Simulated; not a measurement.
# Eu2Lu2, PBE: a self-consistent calculation at fixed positions

Program: an electronic-structure code (development build), plane waves with its own PAW datasets. The cell is a known structure type with other elements put in, at an estimated volume. It was generated, and needn't be a real material.

## Input

Lengths are in Å, energies in eV and positions fractional. Keys for the starting density, mixing and convergence are left out.

```yaml
crystal:
  lattice:
    - [0.0, 2.96312096, 2.96312096]
    - [2.96312096, 0.0, 2.96312096]
    - [5.92624193, 5.92624193, 0.0]
  atoms:
    - { symbol: Eu, position: [0.0, 0.0, 0.0] }
    - { symbol: Eu, position: [0.0, 0.0, 0.5] }
    - { symbol: Lu, position: [0.5, 0.5, 0.25] }
    - { symbol: Lu, position: [0.5, 0.5, 0.75] }
kpoints:
  mp_grid: { grid: [5, 5, 3], shift: [0.0, 0.0, 0.5] }
magnetization:
  spin_polarized: true
scf:
  occupations: { method: gaussian, width: 0.0263 }
hamiltonian:
  pseudopotentials: { kind: paw }
  xc: pbe
basis:
  ecutwfc: 420
```

## Result

- Free energy: -46993.8210 eV per cell, -11748.4552 eV per atom (its zero depends on the PAW datasets)
- Energy extrapolated to zero smearing: -46993.8194 eV per cell
- Valence electrons: 84
- k-points at the start of the run: 38 (the crystal's symmetry wasn't imposed)
- Spin: collinear
- Total spin moment of the cell: about 0.0 μB

Electrons near each atom are the smooth valence density's integral over a sphere (radii in Å: Eu 1.40, Lu 1.40). The spheres may overlap, only waves up to 11 Å⁻¹ are summed, and the values aren't ionic charges. The spin moments are the program's own, from other spheres that don't overlap.

| Atom | Electrons | Spin moment, μB |
|---|---|---|
| Eu 1 | 15.12 | -6.78 |
| Eu 2 | 15.12 | 6.78 |
| Lu 3 | 23.11 | 0.00 |
| Lu 4 | 23.11 | 0.00 |

Long-wave Fourier components of the smooth valence density, as its integral over the cell times exp(-iG·r), in electrons:

| h k l | d, Å | Re | Im |
|---|---|---|---|
| 0 0 2 | 3.421 | -15.3 | 0.00 |
| 1 1 2 | 3.421 | -15.3 | 0.00 |
| 0 1 0 | 3.421 | -15.2 | 0.00 |
| 1 0 0 | 3.421 | -15.2 | 0.00 |
| 0 1 2 | 2.963 | 52.9 | 0.00 |
| 1 0 2 | 2.963 | 52.9 | 0.00 |
| 1 1 0 | 2.963 | 53.0 | 0.00 |
| 1 1 4 | 2.095 | 39.2 | 0.00 |
| 0 1 -2 | 2.095 | 39.2 | 0.00 |
| 1 0 -2 | 2.095 | 39.2 | 0.00 |
| 1 2 2 | 2.095 | 39.2 | 0.00 |
| 1 -1 0 | 2.095 | 39.2 | 0.00 |
| 2 1 2 | 2.095 | 39.2 | 0.00 |
| 0 1 4 | 1.787 | -12.4 | 0.00 |

This state isn't known to be the ground state.
